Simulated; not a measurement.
# In4Rh2Cl8, r2SCAN: a self-consistent calculation at fixed positions

Program: an electronic-structure code (development build), plane waves with its own PAW datasets. The cell is a known structure type with other elements put in, at an estimated volume. It was generated, and needn't be a real material.

## Input

Lengths are in Å, energies in eV and positions fractional. Keys for the starting density, mixing and convergence are left out.

```yaml
crystal:
  lattice:
    - [0.0, 5.520298, 5.520298]
    - [5.520298, 0.0, 5.520298]
    - [5.520298, 5.520298, 0.0]
  atoms:
    - { symbol: In, position: [0.625, 0.625, 0.625] }
    - { symbol: In, position: [0.125, 0.625, 0.625] }
    - { symbol: In, position: [0.625, 0.625, 0.125] }
    - { symbol: In, position: [0.625, 0.125, 0.625] }
    - { symbol: Rh, position: [0.0, 0.0, 0.0] }
    - { symbol: Rh, position: [0.25, 0.25, 0.25] }
    - { symbol: Cl, position: [0.384, 0.384, 0.384] }
    - { symbol: Cl, position: [0.402, 0.866, 0.866] }
    - { symbol: Cl, position: [0.384, 0.384, 0.848] }
    - { symbol: Cl, position: [0.866, 0.402, 0.866] }
    - { symbol: Cl, position: [0.848, 0.384, 0.384] }
    - { symbol: Cl, position: [0.866, 0.866, 0.866] }
    - { symbol: Cl, position: [0.384, 0.848, 0.384] }
    - { symbol: Cl, position: [0.866, 0.866, 0.402] }
kpoints:
  mp_grid: { grid: [3, 3, 3], shift: [0.0, 0.0, 0.0] }
magnetization:
  spin_polarized: false
scf:
  occupations: { method: fermi_dirac }
  lower_state_search: "off"
hamiltonian:
  pseudopotentials: { kind: paw }
  xc: r2scan
basis:
  ecutwfc: 500
```

## Result

- Free energy: -43950.0023 eV per cell, -3139.2859 eV per atom (its zero depends on the PAW datasets)
- Energy extrapolated to zero smearing: -43949.7341 eV per cell
- Valence electrons: 142
- k-points at the start of the run: 4
- Spin: not polarised

Electrons near each atom are the smooth valence density's integral over a sphere (radii in Å: In 1.40, Rh 1.40, Cl 1.28). The spheres may overlap, only waves up to 11 Å⁻¹ are summed, and the values aren't ionic charges.

| Atom | Electrons |
|---|---|
| In 1 | 11.40 |
| In 2 | 11.40 |
| In 3 | 11.40 |
| In 4 | 11.40 |
| Rh 5 | 15.95 |
| Rh 6 | 15.95 |
| Cl 7 | 6.27 |
| Cl 8 | 6.27 |
| Cl 9 | 6.27 |
| Cl 10 | 6.27 |
| Cl 11 | 6.27 |
| Cl 12 | 6.27 |
| Cl 13 | 6.27 |
| Cl 14 | 6.27 |

Long-wave Fourier components of the smooth valence density, as its integral over the cell times exp(-iG·r), in electrons:

| h k l | d, Å | Re | Im |
|---|---|---|---|
| 0 0 1 | 6.374 | -3.36 | 3.36 |
| 0 1 0 | 6.374 | -3.36 | 3.36 |
| 1 0 0 | 6.374 | -3.36 | 3.36 |
| 1 1 1 | 6.374 | -3.36 | -3.36 |
| 0 1 -1 | 3.903 | 26.2 | 0.00 |
| 1 0 -1 | 3.903 | 26.2 | 0.00 |
| 1 1 2 | 3.903 | 26.2 | 0.00 |
| 1 -1 0 | 3.903 | 26.2 | 0.00 |
| 1 2 1 | 3.903 | 26.2 | 0.00 |
| 2 1 1 | 3.903 | 26.2 | 0.00 |
| 0 1 2 | 3.329 | 22.5 | 22.5 |
| 0 2 1 | 3.329 | 22.5 | 22.5 |
| 1 0 2 | 3.329 | 22.5 | 22.5 |
| 1 1 -1 | 3.329 | 22.5 | -22.5 |

This state isn't known to be the ground state.
